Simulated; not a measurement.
# Hf8Ga8, a composed functional: a self-consistent calculation at fixed positions

Program: an electronic-structure code (development build), plane waves with its own PAW datasets. The cell is a known structure type with other elements put in, at an estimated volume. It was generated, and needn't be a real material.

## Input

Lengths are in Å, energies in eV and positions fractional. Keys for the starting density, mixing and convergence are left out.

```yaml
crystal:
  lattice:
    - [6.0336, 0.0, 0.0]
    - [0.0, 5.85713, 0.0]
    - [1.256913, 0.0, 10.197138]
  atoms:
    - { symbol: Hf, position: [0.896, 0.408, 0.33] }
    - { symbol: Hf, position: [0.604, 0.908, 0.17] }
    - { symbol: Hf, position: [0.104, 0.592, 0.67] }
    - { symbol: Hf, position: [0.396, 0.092, 0.83] }
    - { symbol: Hf, position: [0.187, 0.668, 0.032] }
    - { symbol: Hf, position: [0.313, 0.168, 0.468] }
    - { symbol: Hf, position: [0.813, 0.332, 0.968] }
    - { symbol: Hf, position: [0.687, 0.832, 0.532] }
    - { symbol: Ga, position: [0.038, 0.898, 0.287] }
    - { symbol: Ga, position: [0.462, 0.398, 0.213] }
    - { symbol: Ga, position: [0.962, 0.102, 0.713] }
    - { symbol: Ga, position: [0.538, 0.602, 0.787] }
    - { symbol: Ga, position: [0.195, 0.17, 0.124] }
    - { symbol: Ga, position: [0.305, 0.67, 0.376] }
    - { symbol: Ga, position: [0.805, 0.83, 0.876] }
    - { symbol: Ga, position: [0.695, 0.33, 0.624] }
kpoints:
  mp_grid: { grid: [3, 3, 2], shift: [0.5, 0.5, 0.5] }
magnetization:
  spin_polarized: false
scf:
  occupations: { method: fermi_dirac }
  lower_state_search: "off"
hamiltonian:
  pseudopotentials: { kind: paw }
  xc: { exchange: { b88: 0.54, pbe: 0.46 }, correlation: pbesol }
basis:
  ecutwfc: 420
```

## Result

- Free energy: -156389.7814 eV per cell, -9774.3613 eV per atom (its zero depends on the PAW datasets)
- Energy extrapolated to zero smearing: -156389.5612 eV per cell
- Valence electrons: 312
- k-points at the start of the run: 6
- Spin: not polarised

Electrons near each atom are the smooth valence density's integral over a sphere (radii in Å: Hf 1.40, Ga 1.40). The spheres may overlap, only waves up to 11 Å⁻¹ are summed, and the values aren't ionic charges.

| Atom | Electrons |
|---|---|
| Hf 1 | 23.69 |
| Hf 2 | 23.69 |
| Hf 3 | 23.69 |
| Hf 4 | 23.69 |
| Hf 5 | 23.75 |
| Hf 6 | 23.75 |
| Hf 7 | 23.75 |
| Hf 8 | 23.75 |
| Ga 9 | 12.24 |
| Ga 10 | 12.24 |
| Ga 11 | 12.24 |
| Ga 12 | 12.24 |
| Ga 13 | 12.18 |
| Ga 14 | 12.18 |
| Ga 15 | 12.18 |
| Ga 16 | 12.18 |

Long-wave Fourier components of the smooth valence density, as its integral over the cell times exp(-iG·r), in electrons:

| h k l | d, Å | Re | Im |
|---|---|---|---|
| 1 0 1 | 5.464 | -8.93 | 0.00 |
| 0 0 2 | 5.099 | -5.54 | 0.00 |
| 0 1 1 | 5.079 | 0.04 | 0.00 |
| 0 1 -1 | 5.079 | 0.04 | 0.00 |
| 1 0 -1 | 4.908 | 9.61 | 0.00 |
| 1 1 0 | 4.187 | -30.8 | 0.00 |
| 1 -1 0 | 4.187 | -30.8 | 0.00 |
| 1 1 1 | 3.995 | 14.5 | 0.00 |
| 1 -1 1 | 3.995 | -14.5 | 0.00 |
| 0 1 2 | 3.846 | 16.9 | 0.00 |
| 0 1 -2 | 3.846 | -16.9 | 0.00 |
| 1 1 -1 | 3.762 | 34.3 | 0.00 |
| 1 -1 -1 | 3.762 | -34.3 | 0.00 |
| 1 1 2 | 3.381 | 17.3 | 0.00 |

This state isn't known to be the ground state.
